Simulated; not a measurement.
# HoNi2Ge2, PBE: a self-consistent calculation at fixed positions

Program: an electronic-structure code (development build), plane waves with its own PAW datasets. The cell is a known structure type with other elements put in, then strained and with its atoms displaced. It was generated, and needn't be a real material.

## Input

Lengths are in Å, energies in eV and positions fractional. Keys for the starting density, mixing and convergence are left out.

```yaml
crystal:
  lattice:
    - [-0.079211, 4.100554, 0.057674]
    - [4.146611, -0.079211, 0.086202]
    - [1.93321, 1.943438, -4.737562]
  atoms:
    - { symbol: Ho, position: [0.006359, 0.019482, 0.982927] }
    - { symbol: Ni, position: [0.787842, 0.270554, 0.5038] }
    - { symbol: Ni, position: [0.178105, 0.781615, 0.506443] }
    - { symbol: Ge, position: [0.406901, 0.337023, 0.287375] }
    - { symbol: Ge, position: [0.703188, 0.630805, 0.752959] }
kpoints:
  mp_grid: { grid: [5, 5, 4], shift: [0.5, 0.5, 0.0] }
magnetization:
  spin_polarized: false
scf:
  occupations: { method: fermi_dirac }
  lower_state_search: "off"
hamiltonian:
  pseudopotentials: { kind: paw }
  xc: pbe
basis:
  ecutwfc: 420
```

## Result

- Free energy: -31587.5996 eV per cell, -6317.5199 eV per atom (its zero depends on the PAW datasets)
- Energy extrapolated to zero smearing: -31587.2299 eV per cell
- Valence electrons: 85
- k-points at the start of the run: 51
- Spin: not polarised

Electrons near each atom are the smooth valence density's integral over a sphere (radii in Å: Ho 1.40, Ni 1.38, Ge 1.40). The spheres may overlap, only waves up to 11 Å⁻¹ are summed, and the values aren't ionic charges.

| Atom | Electrons |
|---|---|
| Ho 1 | 18.95 |
| Ni 2 | 17.96 |
| Ni 3 | 18.38 |
| Ge 4 | 13.37 |
| Ge 5 | 13.86 |

Long-wave Fourier components of the smooth valence density, as its integral over the cell times exp(-iG·r), in electrons:

| h k l | d, Å | Re | Im |
|---|---|---|---|
| 0 0 1 | 4.805 | -17.4 | 3.21 |
| 0 1 0 | 3.864 | 3.46 | -3.42 |
| 1 0 0 | 3.809 | 13.5 | 4.91 |
| 0 1 1 | 3.746 | -1.55 | 0.43 |
| 1 0 1 | 3.730 | -8.55 | 7.54 |
| 1 -1 0 | 2.972 | 6.49 | -14.0 |
| 1 1 1 | 2.857 | 4.98 | -5.20 |
| 0 1 -1 | 2.587 | 26.0 | 0.73 |
| 1 0 -1 | 2.560 | 18.0 | -6.30 |
| 1 -1 1 | 2.538 | 32.8 | 8.76 |
| 1 -1 -1 | 2.517 | 31.8 | 7.27 |
| 1 1 0 | 2.511 | 30.5 | -2.03 |
| 1 0 2 | 2.488 | 30.2 | -4.97 |
| 0 1 2 | 2.483 | 25.8 | -1.16 |

This state isn't known to be the ground state.
